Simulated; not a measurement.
# Mn4, HSE06: a self-consistent calculation at fixed positions

Program: an electronic-structure code (development build), plane waves with its own PAW datasets. The cell is strained, with displaced atoms. It was generated, and needn't be a real material.

## Input

Lengths are in Å, energies in eV and positions fractional. Keys for the starting density, mixing and convergence are left out.

```yaml
crystal:
  lattice:
    - [-1.713031, 0.027912, 1.726772]
    - [1.772635, -3.460055, 1.730552]
    - [1.698627, 3.441871, 1.768192]
  atoms:
    - { symbol: Mn, position: [0.096629, 0.981764, 0.99332] }
    - { symbol: Mn, position: [0.95504, 0.483189, 0.488932] }
    - { symbol: Mn, position: [0.513396, 0.988394, 0.489108] }
    - { symbol: Mn, position: [0.511086, 0.528667, 0.00456] }
kpoints:
  mp_grid: { grid: [6, 3, 3], shift: [0, 0, 0] }
magnetization:
  spin_polarized: false
scf:
  occupations: { method: fermi_dirac, width: 0.0337 }
hamiltonian:
  pseudopotentials: { kind: paw }
  xc: hse06
basis:
  ecutwfc: 420
```

## Result

The hybrid ran on the mesh above. Its free energy and density were then corrected to a 7×5×5 mesh, by adding the change that a PBE run showed between the two meshes.

- Free energy: -15583.5071 eV per cell, -3895.8768 eV per atom (its zero depends on the PAW datasets)
- Valence electrons: 60
- k-points at the start of the run: 28
- Spin: not polarised

Electrons near each atom are the smooth valence density's integral over a sphere (radii in Å: Mn 1.40). The spheres may overlap, only waves up to 11 Å⁻¹ are summed, and the values aren't ionic charges.

| Atom | Electrons |
|---|---|
| Mn 1 | 15.50 |
| Mn 2 | 15.41 |
| Mn 3 | 15.47 |
| Mn 4 | 15.52 |

Long-wave Fourier components of the smooth valence density, as its integral over the cell times exp(-iG·r), in electrons:

| h k l | d, Å | Re | Im |
|---|---|---|---|
| 0 1 0 | 4.025 | 0.15 | 3.18 |
| 0 0 1 | 3.996 | 0.04 | -1.52 |
| 0 1 -1 | 3.450 | 0.10 | 2.91 |
| 0 1 1 | 2.464 | 0.03 | 3.62 |
| 1 0 0 | 2.432 | -1.93 | -1.24 |
| 1 0 1 | 2.096 | -0.70 | -6.21 |
| 0 2 -1 | 2.090 | -0.47 | -2.78 |
| 1 -1 0 | 2.088 | -1.77 | -4.42 |
| 0 1 -2 | 2.078 | 0.04 | 0.96 |
| 1 1 0 | 2.075 | -0.61 | -8.42 |
| 1 0 -1 | 2.059 | -1.47 | -7.12 |
| 0 2 0 | 2.012 | 28.9 | 1.71 |
| 1 -1 1 | 2.010 | 27.8 | -2.90 |
| 0 0 2 | 1.998 | 29.4 | 2.22 |

This state isn't known to be the ground state.
